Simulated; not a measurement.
# Ni5, a composed functional: a self-consistent calculation at fixed positions

Program: an electronic-structure code (development build), plane waves with its own PAW datasets. The cell is a crystal's, with a point defect. It was generated, and needn't be a real material.

## Input

Lengths are in Å, energies in eV and positions fractional. Keys for the starting density, mixing and convergence are left out.

```yaml
crystal:
  lattice:
    - [2.312887, 4.006428, 0.02786]
    - [-2.307663, 4.003412, -0.005516]
    - [0.026667, 0.010307, 3.656385]
  atoms:
    - { symbol: Ni, position: [0.262622, 0.381949, 0.994421], spin: 2.0 }
    - { symbol: Ni, position: [0.664572, 0.718653, 0.051483], spin: -2.0 }
    - { symbol: Ni, position: [0.50257, 0.490863, 0.535746], spin: -2.0 }
    - { symbol: Ni, position: [0.491105, 0.001144, 0.487962], spin: -2.0 }
    - { symbol: Ni, position: [0.00739, 0.463171, 0.514148], spin: -2.0 }
kpoints:
  mp_grid: { grid: [5, 5, 5], shift: [0.0, 0.5, 0.0] }
magnetization:
  spin_polarized: true
scf:
  occupations: { method: gaussian, width: 0.021 }
hamiltonian:
  pseudopotentials: { kind: paw }
  xc: { exchange: r2scan, correlation: pbe }
basis:
  ecutwfc: 500
```

## Result

- Free energy: -29218.5832 eV per cell, -5843.7166 eV per atom (its zero depends on the PAW datasets)
- Energy extrapolated to zero smearing: -29218.5827 eV per cell
- Valence electrons: 90
- k-points at the start of the run: 63
- Spin: collinear
- Total spin moment of the cell: about -3.9 μB

Electrons near each atom are the smooth valence density's integral over a sphere (radii in Å: Ni 1.38). The spheres may overlap, only waves up to 11 Å⁻¹ are summed, and the values aren't ionic charges. The spin moments are the program's own, from other spheres that don't overlap.

| Atom | Electrons | Spin moment, μB |
|---|---|---|
| Ni 1 | 18.24 | -0.90 |
| Ni 2 | 18.26 | -0.91 |
| Ni 3 | 18.01 | -0.82 |
| Ni 4 | 18.45 | -0.85 |
| Ni 5 | 18.51 | -0.82 |

Long-wave Fourier components of the smooth valence density, as its integral over the cell times exp(-iG·r), in electrons:

| h k l | d, Å | Re | Im |
|---|---|---|---|
| 1 1 0 | 4.005 | -35.5 | -1.10 |
| 1 0 0 | 4.004 | -24.1 | -3.40 |
| 0 1 0 | 4.000 | -28.9 | 0.15 |
| 0 0 1 | 3.656 | -15.1 | -0.70 |
| 1 0 1 | 2.721 | 9.32 | 0.10 |
| 0 1 -1 | 2.712 | -4.43 | 11.5 |
| 1 1 1 | 2.708 | -7.13 | 9.90 |
| 1 1 -1 | 2.693 | -0.97 | -1.08 |
| 0 1 1 | 2.686 | 5.08 | 2.50 |
| 1 0 -1 | 2.679 | 1.38 | -2.49 |
| 2 1 0 | 2.313 | 9.35 | 2.34 |
| 1 2 0 | 2.310 | 8.38 | -5.81 |
| 1 -1 0 | 2.310 | 8.40 | 13.4 |
| 2 2 0 | 2.002 | 29.3 | 5.91 |

This state isn't known to be the ground state.
